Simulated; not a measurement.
# SmPd3, r2SCAN +U: a self-consistent calculation at fixed positions

Program: an electronic-structure code (development build), plane waves with its own PAW datasets. The cell matches entry 1538047 of the Crystallography Open Database, at 1.002 times its volume per atom.

## Input

Lengths are in Å, energies in eV and positions fractional. Keys for the starting density, mixing and convergence are left out.

```yaml
crystal:
  lattice:
    - [4.10996741, 0.0, 0.0]
    - [0.0, 4.10996741, 0.0]
    - [0.0, 0.0, 4.10996741]
  atoms:
    - { symbol: Sm, position: [0.0, 0.0, 0.0] }
    - { symbol: Pd, position: [0.0, 0.5, 0.5] }
    - { symbol: Pd, position: [0.5, 0.0, 0.5] }
    - { symbol: Pd, position: [0.5, 0.5, 0.0] }
kpoints:
  mp_grid: { grid: [5, 5, 5], shift: [0.0, 0.0, 0.0] }
magnetization:
  spin_polarized: true
scf:
  occupations: { method: fermi_dirac, width: 0.0156 }
hamiltonian:
  pseudopotentials: { kind: paw }
  xc: r2scan
  hubbard: { projectors: atomic, sites: [{ species: Sm, l: f, u_eff: 4.75 }] }
basis:
  ecutwfc: 500
```

## Result

- Free energy: -29217.5859 eV per cell, -7304.3965 eV per atom (its zero depends on the PAW datasets)
- Energy extrapolated to zero smearing: -29217.5849 eV per cell
- Valence electrons: 70
- k-points at the start of the run: 63 (the crystal's symmetry wasn't imposed)
- Spin: collinear
- Total spin moment of the cell: about 5.0 μB

Electrons near each atom are the smooth valence density's integral over a sphere (radii in Å: Sm 1.40, Pd 1.40). The spheres may overlap, only waves up to 11 Å⁻¹ are summed, and the values aren't ionic charges. The spin moments are the program's own, from other spheres that don't overlap.

| Atom | Electrons | Spin moment, μB |
|---|---|---|
| Sm 1 | 13.77 | 5.06 |
| Pd 2 | 17.39 | -0.04 |
| Pd 3 | 17.39 | -0.04 |
| Pd 4 | 17.40 | -0.05 |

Eigenvalues of the Hubbard occupation matrices (spin up; spin down):

- Sm 1 4f: 0.03 0.04 1.00 1.00 1.00 1.00 1.00; 0.01 0.01 0.01 0.01 0.01 0.01 0.01

Long-wave Fourier components of the smooth valence density, as its integral over the cell times exp(-iG·r), in electrons:

| h k l | d, Å | Re | Im |
|---|---|---|---|
| 0 0 1 | 4.110 | -3.18 | 0.00 |
| 0 1 0 | 4.110 | -3.18 | 0.00 |
| 1 0 0 | 4.110 | -3.18 | 0.00 |
| 0 1 1 | 2.906 | -3.08 | 0.00 |
| 0 1 -1 | 2.906 | -3.08 | 0.00 |
| 1 0 1 | 2.906 | -3.08 | 0.00 |
| 1 0 -1 | 2.906 | -3.08 | 0.00 |
| 1 1 0 | 2.906 | -3.08 | 0.00 |
| 1 -1 0 | 2.906 | -3.10 | 0.00 |
| 1 1 1 | 2.373 | 34.4 | 0.00 |
| 1 1 -1 | 2.373 | 34.4 | 0.00 |
| 1 -1 1 | 2.373 | 34.4 | 0.00 |
| 1 -1 -1 | 2.373 | 34.4 | 0.00 |
| 0 0 2 | 2.055 | 28.4 | 0.00 |

This state isn't known to be the ground state. An open f shell has many self-consistent states, and a run often ends in a higher one.
